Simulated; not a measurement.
# Zn2SnCuS4, PBE +U: a self-consistent calculation at fixed positions

Program: an electronic-structure code (development build), plane waves with its own PAW datasets. The cell is a known structure type with other elements put in, then strained and with its atoms displaced. It was generated, and needn't be a real material.

## Input

Lengths are in Å, energies in eV and positions fractional. Keys for the starting density, mixing and convergence are left out.

```yaml
crystal:
  lattice:
    - [0.036613, 5.686694, -0.006878]
    - [5.622642, 0.036613, 0.013794]
    - [2.816011, 2.868443, -5.476903]
  atoms:
    - { symbol: Zn, position: [0.781649, 0.237101, 0.488399] }
    - { symbol: Zn, position: [0.25188, 0.79383, 0.467902] }
    - { symbol: Sn, position: [0.969448, 0.997355, 0.015493] }
    - { symbol: Cu, position: [0.488325, 0.509619, 0.012849] }
    - { symbol: S, position: [0.65364, 0.688106, 0.235873] }
    - { symbol: S, position: [0.391124, 0.896908, 0.732824] }
    - { symbol: S, position: [0.144688, 0.138213, 0.239488] }
    - { symbol: S, position: [0.889107, 0.3885, 0.703925] }
kpoints:
  mp_grid: { grid: [4, 4, 4], shift: [0.0, 0.0, 0.0] }
magnetization:
  spin_polarized: true
scf:
  occupations: { method: fermi_dirac }
hamiltonian:
  pseudopotentials: { kind: paw }
  xc: pbe
  hubbard:
    projectors: all-electron-ortho-atomic
    sites: [{ species: Cu, l: d, u_eff: 2.24 }]
    double_counting: amf
basis:
  ecutwfc: 420
```

## Result

- Free energy: -22896.9290 eV per cell, -2862.1161 eV per atom (its zero depends on the PAW datasets)
- Energy extrapolated to zero smearing: -22896.8835 eV per cell
- Valence electrons: 81
- k-points at the start of the run: 36
- Spin: collinear, with every site's spin moment under 0.01 μB

Electrons near each atom are the smooth valence density's integral over a sphere (radii in Å: Zn 1.40, Sn 1.40, Cu 1.40, S 1.32). The spheres may overlap, only waves up to 11 Å⁻¹ are summed, and the values aren't ionic charges.

| Atom | Electrons |
|---|---|
| Zn 1 | 11.38 |
| Zn 2 | 11.34 |
| Sn 3 | 12.66 |
| Cu 4 | 18.31 |
| S 5 | 5.71 |
| S 6 | 5.33 |
| S 7 | 5.52 |
| S 8 | 5.36 |

Eigenvalues of the Hubbard occupation matrices (spin up; spin down):

- Cu 4 3d: 0.98 0.98 0.99 0.99 0.99; 0.98 0.98 0.99 0.99 0.99

Long-wave Fourier components of the smooth valence density, as its integral over the cell times exp(-iG·r), in electrons:

| h k l | d, Å | Re | Im |
|---|---|---|---|
| 0 0 1 | 5.480 | 6.78 | -5.49 |
| 1 0 1 | 5.053 | -9.76 | 0.26 |
| 1 0 0 | 5.042 | -4.12 | 0.83 |
| 0 1 0 | 5.013 | -1.03 | 1.37 |
| 0 1 1 | 4.992 | -6.75 | 1.15 |
| 1 1 1 | 4.024 | 7.44 | 3.55 |
| 1 -1 0 | 3.972 | 7.32 | 4.58 |
| 1 1 0 | 3.246 | 37.0 | -12.9 |
| 1 1 2 | 3.241 | 41.2 | 10.6 |
| 1 -1 1 | 3.224 | 42.1 | -7.98 |
| 1 -1 -1 | 3.208 | 40.7 | 14.7 |
| 1 0 2 | 3.077 | -1.77 | 1.43 |
| 0 1 -1 | 3.071 | -10.7 | 2.64 |
| 1 0 -1 | 3.070 | -7.73 | 0.22 |

This state isn't known to be the ground state.
